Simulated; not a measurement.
# C2Rb2Pd, PBE: a self-consistent calculation at fixed positions

Program: an electronic-structure code (development build), plane waves with its own PAW datasets. The cell matches entry 1526412 of the Crystallography Open Database, at 1.005 times its volume per atom.

## Input

Lengths are in Å, energies in eV and positions fractional. Keys for the starting density, mixing and convergence are left out.

```yaml
crystal:
  lattice:
    - [2.683465, 4.647897, 0.0]
    - [-2.683465, 4.647897, 0.0]
    - [0.0, 0.0, 5.297516]
  atoms:
    - { symbol: C, position: [0.0, 0.0, 0.3809] }
    - { symbol: C, position: [0.0, 0.0, 0.6191] }
    - { symbol: Rb, position: [0.3333, 0.3334, 0.2775] }
    - { symbol: Rb, position: [0.6667, 0.6666, 0.7225] }
    - { symbol: Pd, position: [0.0, 0.0, 0.0] }
kpoints:
  mp_grid: { grid: [4, 4, 4], shift: [0.0, 0.0, 0.0] }
magnetization:
  spin_polarized: false
scf:
  occupations: { method: fermi_dirac }
  lower_state_search: "off"
hamiltonian:
  pseudopotentials: { kind: paw }
  xc: pbe
basis:
  ecutwfc: 420
```

## Result

- Free energy: -14009.2805 eV per cell, -2801.8561 eV per atom (its zero depends on the PAW datasets)
- Energy extrapolated to zero smearing: -14009.2804 eV per cell
- Valence electrons: 44
- k-points at the start of the run: 24
- Spin: not polarised

Electrons near each atom are the smooth valence density's integral over a sphere (radii in Å: C 1.06, Rb 1.40, Pd 1.40). The spheres may overlap, only waves up to 11 Å⁻¹ are summed, and the values aren't ionic charges.

| Atom | Electrons |
|---|---|
| C 1 | 4.27 |
| C 2 | 4.27 |
| Rb 3 | 7.47 |
| Rb 4 | 7.47 |
| Pd 5 | 17.53 |

Long-wave Fourier components of the smooth valence density, as its integral over the cell times exp(-iG·r), in electrons:

| h k l | d, Å | Re | Im |
|---|---|---|---|
| 0 0 1 | 5.298 | 8.27 | 0.00 |
| 0 1 0 | 4.648 | 15.4 | 0.00 |
| 1 0 0 | 4.648 | 15.4 | 0.00 |
| 1 1 0 | 4.648 | 15.4 | 0.00 |
| 0 1 1 | 3.494 | 1.34 | 0.00 |
| 0 1 -1 | 3.494 | 18.4 | 0.00 |
| 1 0 1 | 3.494 | 1.34 | 0.00 |
| 1 0 -1 | 3.494 | 18.4 | 0.00 |
| 1 1 1 | 3.494 | 18.4 | 0.00 |
| 1 1 -1 | 3.494 | 1.34 | 0.00 |
| 1 2 0 | 2.683 | 21.6 | 0.00 |
| 1 -1 0 | 2.683 | 21.6 | 0.00 |
| 2 1 0 | 2.683 | 21.6 | 0.00 |
| 0 0 2 | 2.649 | 4.26 | 0.00 |

This state isn't known to be the ground state.
